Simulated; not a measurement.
# RhPd, a composed functional: a self-consistent calculation at fixed positions

Program: an electronic-structure code (development build), plane waves with its own PAW datasets. The system is an isolated atom, molecule or cluster in a periodic box.

## Input

Lengths are in Å, energies in eV and positions fractional. Keys for the starting density, mixing and convergence are left out.

```yaml
crystal:
  lattice:
    - [11.977206, 0.0, 0.0]
    - [0.0, 13.293288, 0.0]
    - [0.0, 0.0, 9.969396]
  atoms:
    - { symbol: Rh, position: [0.580524005, 0.644645271, 0.505738131], spin: 3.0 }
    - { symbol: Pd, position: [0.419475995, 0.355354729, 0.494261869], spin: -2.0 }
kpoints:
  mp_grid: { grid: [1, 1, 1], shift: [0.0, 0.0, 0.0] }
magnetization:
  spin_polarized: true
scf:
  occupations: { method: gaussian, width: 0.0184 }
hamiltonian:
  pseudopotentials: { kind: paw }
  xc: { exchange: r2scan, correlation: pbe }
basis:
  ecutwfc: 500
```

## Result

- Free energy: -13390.3796 eV per cell, -6695.1898 eV per atom (its zero depends on the PAW datasets)
- Energy extrapolated to zero smearing: -13390.3796 eV per cell
- Valence electrons: 35
- k-points at the start of the run: 1
- Spin: collinear
- Total spin moment of the cell: about 3.0 μB

Electrons near each atom are the smooth valence density's integral over a sphere (radii in Å: Rh 1.40, Pd 1.40). The spheres may overlap, only waves up to 11 Å⁻¹ are summed, and the values aren't ionic charges. The spin moments are the program's own, from other spheres that don't overlap.

| Atom | Electrons | Spin moment, μB |
|---|---|---|
| Rh 1 | 15.60 | 2.60 |
| Pd 2 | 17.04 | 0.06 |

Long-wave Fourier components of the smooth valence density, as its integral over the cell times exp(-iG·r), in electrons:

| h k l | d, Å | Re | Im |
|---|---|---|---|
| 0 1 0 | 13.293 | -21.0 | -0.82 |
| 1 0 0 | 11.977 | -29.7 | -0.51 |
| 0 0 1 | 9.969 | -33.4 | -0.04 |
| 1 1 0 | 8.898 | 5.19 | 1.08 |
| 1 -1 0 | 8.898 | 30.4 | -0.43 |
| 0 1 1 | 7.976 | 19.1 | 0.90 |
| 0 1 -1 | 7.976 | 21.0 | 0.85 |
| 1 0 1 | 7.662 | 27.8 | 0.58 |
| 1 0 -1 | 7.662 | 28.9 | 0.51 |
| 0 2 0 | 6.647 | -7.68 | 1.11 |
| 1 1 1 | 6.638 | -3.83 | -1.14 |
| 1 1 -1 | 6.638 | -6.08 | -1.13 |
| 1 -1 1 | 6.638 | -29.6 | 0.41 |
| 1 -1 -1 | 6.638 | -28.7 | 0.49 |

This state isn't known to be the ground state.
